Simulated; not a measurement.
# Bi, r2SCAN: a self-consistent calculation at fixed positions

Program: an electronic-structure code (development build), plane waves with its own PAW datasets. The cell is a known structure type with other elements put in, then strained and with its atoms displaced. It was generated, and needn't be a real material.

## Input

Lengths are in Å, energies in eV and positions fractional. Keys for the starting density, mixing and convergence are left out.

```yaml
crystal:
  lattice:
    - [-1.939584, 1.998185, 1.954156]
    - [1.978638, -2.008483, 2.003506]
    - [1.963451, 2.03235, -1.964453]
  atoms:
    - { symbol: Bi, position: [0.089878, 0.063164, 0.060635] }
kpoints:
  mp_grid: { grid: [6, 6, 6], shift: [0.0, 0.5, 0.0] }
magnetization:
  spin_polarized: false
scf:
  occupations: { method: fermi_dirac }
  lower_state_search: "off"
hamiltonian:
  pseudopotentials: { kind: paw }
  xc: r2scan
basis:
  ecutwfc: 500
```

## Result

- Free energy: -12410.8359 eV per cell, -12410.8359 eV per atom (its zero depends on the PAW datasets)
- Energy extrapolated to zero smearing: -12410.8254 eV per cell
- Valence electrons: 15
- k-points at the start of the run: 108
- Spin: not polarised

Electrons near each atom are the smooth valence density's integral over a sphere (radii in Å: Bi 1.40). The spheres may overlap, only waves up to 11 Å⁻¹ are summed, and the values aren't ionic charges.

| Atom | Electrons |
|---|---|
| Bi 1 | 12.73 |

Long-wave Fourier components of the smooth valence density, as its integral over the cell times exp(-iG·r), in electrons:

| h k l | d, Å | Re | Im |
|---|---|---|---|
| 0 0 1 | 2.835 | 6.84 | -2.74 |
| 0 1 -1 | 2.831 | 7.36 | -0.12 |
| 0 1 0 | 2.821 | 6.77 | -2.84 |
| 1 0 0 | 2.816 | 6.18 | -3.91 |
| 1 -1 0 | 2.801 | 7.17 | -1.21 |
| 1 0 -1 | 2.765 | 7.01 | -1.30 |
| 1 -1 1 | 2.015 | 3.76 | -2.30 |
| 1 1 -1 | 1.978 | 3.57 | -2.34 |
| 1 -1 -1 | 1.971 | 4.14 | 0.90 |
| 1 0 1 | 1.643 | 1.68 | -2.32 |
| 0 1 -2 | 1.638 | 2.65 | 1.01 |
| 1 -2 1 | 1.636 | 2.80 | -0.43 |
| 0 1 1 | 1.632 | 2.01 | -1.98 |
| 1 1 0 | 1.631 | 1.61 | -2.30 |

This state isn't known to be the ground state.
